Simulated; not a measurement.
# Te4Zn4, PBE +U: a self-consistent calculation at fixed positions

Program: an electronic-structure code (development build), plane waves with its own PAW datasets. The cell is a crystal's, with a point defect. It was generated, and needn't be a real material.

## Input

Lengths are in Å, energies in eV and positions fractional. Keys for the starting density, mixing and convergence are left out.

```yaml
crystal:
  lattice:
    - [-3.127488, 6.328595, 3.038447]
    - [3.199888, -3.319154, 6.459007]
    - [3.013818, 3.112587, -0.010249]
  atoms:
    - { symbol: Te, position: [0.008636, 0.956794, 0.986599] }
    - { symbol: Te, position: [0.951113, 0.521719, 0.628851] }
    - { symbol: Te, position: [0.540378, 0.74081, 0.712945] }
    - { symbol: Zn, position: [0.447269, 0.203506, 0.216284] }
    - { symbol: Zn, position: [0.151056, 0.183106, 0.4726] }
    - { symbol: Zn, position: [0.09115, 0.670986, 0.07272] }
    - { symbol: Zn, position: [0.639727, 0.886344, 0.159673] }
    - { symbol: Te, position: [0.591681, 0.453081, 0.765031] }
kpoints:
  mp_grid: { grid: [3, 3, 5], shift: [0.0, 0.5, 0.5] }
magnetization:
  spin_polarized: false
scf:
  occupations: { method: fermi_dirac, width: 0.0126 }
  lower_state_search: "off"
hamiltonian:
  pseudopotentials: { kind: paw }
  xc: pbe
  hubbard:
    projectors: all-electron-ortho-atomic
    sites: [{ species: Te, l: p, u_eff: 3.73 }]
basis:
  ecutwfc: 420
```

## Result

- Free energy: -41186.2950 eV per cell, -5148.2869 eV per atom (its zero depends on the PAW datasets)
- Energy extrapolated to zero smearing: -41186.2950 eV per cell
- Valence electrons: 112
- k-points at the start of the run: 23
- Spin: not polarised

Electrons near each atom are the smooth valence density's integral over a sphere (radii in Å: Te 1.40, Zn 1.40). The spheres may overlap, only waves up to 11 Å⁻¹ are summed, and the values aren't ionic charges.

| Atom | Electrons |
|---|---|
| Te 1 | 14.27 |
| Te 2 | 14.30 |
| Te 3 | 14.44 |
| Zn 4 | 11.20 |
| Zn 5 | 11.13 |
| Zn 6 | 11.18 |
| Zn 7 | 11.28 |
| Te 8 | 14.38 |

Eigenvalues of the Hubbard occupation matrices (for one spin):

- Te 1 5p: 0.82 0.87 0.93
- Te 2 5p: 0.60 0.85 0.93
- Te 3 5p: 0.59 0.87 0.91
- Te 8 5p: 0.54 0.68 0.95

Long-wave Fourier components of the smooth valence density, as its integral over the cell times exp(-iG·r), in electrons:

| h k l | d, Å | Re | Im |
|---|---|---|---|
| 0 1 0 | 7.790 | -4.01 | 12.3 |
| 1 0 0 | 7.181 | 0.39 | 4.83 |
| 1 -1 0 | 5.861 | 15.4 | -10.7 |
| 1 1 0 | 4.843 | -10.8 | -4.02 |
| 1 0 1 | 4.173 | -10.0 | 1.25 |
| 0 0 1 | 4.120 | 8.36 | 8.86 |
| 0 2 0 | 3.895 | 0.77 | -2.88 |
| 1 -1 1 | 3.793 | 0.19 | -0.80 |
| 1 -2 0 | 3.733 | 41.7 | 28.8 |
| 0 1 1 | 3.700 | 3.53 | -9.15 |
| 2 0 0 | 3.590 | 39.9 | -30.3 |
| 0 1 -1 | 3.586 | 24.0 | 40.8 |
| 1 1 1 | 3.574 | 44.0 | 38.8 |
| 2 -1 0 | 3.524 | -17.8 | -12.6 |

This state isn't known to be the ground state.
